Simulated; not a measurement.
# S8Lu4Cd2, a composed functional: a self-consistent calculation at fixed positions

Program: an electronic-structure code (development build), plane waves with its own PAW datasets. The cell is a slab in vacuum. It was generated, and needn't be a real material.

## Input

Lengths are in Å, energies in eV and positions fractional. Keys for the starting density, mixing and convergence are left out.

```yaml
crystal:
  lattice:
    - [7.653687, 0.0, 0.0]
    - [0.271436, 10.848647, 0.0]
    - [0.0, 0.0, 18.97878948]
  atoms:
    - { symbol: S, position: [0.860497, 0.4972, 0.45387018] }
    - { symbol: S, position: [0.615018, 0.751696, 0.54592962] }
    - { symbol: S, position: [0.37487, 0.498788, 0.45385034] }
    - { symbol: S, position: [0.121287, 0.251404, 0.5521316] }
    - { symbol: S, position: [0.626563, 0.2403, 0.55059674] }
    - { symbol: S, position: [0.861043, 0.982517, 0.44952951] }
    - { symbol: S, position: [0.098026, 0.746132, 0.54632581] }
    - { symbol: S, position: [0.378545, 0.988039, 0.45310185] }
    - { symbol: Lu, position: [0.373569, 0.74771, 0.4478684] }
    - { symbol: Lu, position: [0.110221, 0.500038, 0.54297292] }
    - { symbol: Lu, position: [0.867858, 0.753015, 0.45183392] }
    - { symbol: Lu, position: [0.609221, 0.992582, 0.54720416] }
    - { symbol: Cd, position: [0.11732, 0.123039, 0.45110225] }
    - { symbol: Cd, position: [0.622187, 0.370498, 0.44828142] }
kpoints:
  mp_grid: { grid: [3, 2, 1], shift: [0.0, 0.0, 0.0] }
magnetization:
  spin_polarized: false
scf:
  occupations: { method: cold, width: 0.0958 }
  lower_state_search: "off"
hamiltonian:
  pseudopotentials: { kind: paw }
  xc: { exchange: { rpbe: 0.57, pbe: 0.43 }, correlation: pbe }
efield:
  axis: 3
  dipole_correction: true
basis:
  ecutwfc: 420
```

## Result

- Free energy: -82720.8035 eV per cell, -5908.6288 eV per atom (its zero depends on the PAW datasets)
- Energy extrapolated to zero smearing: -82720.7980 eV per cell
- Valence electrons: 188
- k-points at the start of the run: 4
- Spin: not polarised

Electrons near each atom are the smooth valence density's integral over a sphere (radii in Å: S 1.32, Lu 1.40, Cd 1.40). The spheres may overlap, only waves up to 11 Å⁻¹ are summed, and the values aren't ionic charges.

| Atom | Electrons |
|---|---|
| S 1 | 5.45 |
| S 2 | 5.38 |
| S 3 | 5.43 |
| S 4 | 5.26 |
| S 5 | 5.25 |
| S 6 | 5.41 |
| S 7 | 5.36 |
| S 8 | 5.44 |
| Lu 9 | 22.78 |
| Lu 10 | 22.81 |
| Lu 11 | 22.93 |
| Lu 12 | 22.84 |
| Cd 13 | 18.76 |
| Cd 14 | 18.92 |

Long-wave Fourier components of the smooth valence density, as its integral over the cell times exp(-iG·r), in electrons:

| h k l | d, Å | Re | Im |
|---|---|---|---|
| 0 0 1 | 18.979 | -177 | -13.5 |
| 0 1 0 | 10.849 | 0.78 | 22.1 |
| 0 0 2 | 9.489 | 146 | 24.6 |
| 0 1 1 | 9.418 | 5.96 | -20.5 |
| 0 1 -1 | 9.418 | -7.14 | -21.5 |
| 1 0 0 | 7.651 | -0.59 | 2.25 |
| 0 1 2 | 7.143 | -11.9 | 16.9 |
| 0 1 -2 | 7.143 | 12.0 | 18.7 |
| 1 0 1 | 7.096 | 0.25 | -1.53 |
| 1 0 -1 | 7.096 | 0.31 | -2.56 |
| 1 1 0 | 6.328 | -16.9 | 11.1 |
| 0 0 3 | 6.326 | -102 | -31.5 |
| 1 -1 0 | 6.180 | -14.8 | 13.0 |
| 1 1 1 | 6.003 | 3.69 | -26.8 |

This state isn't known to be the ground state.
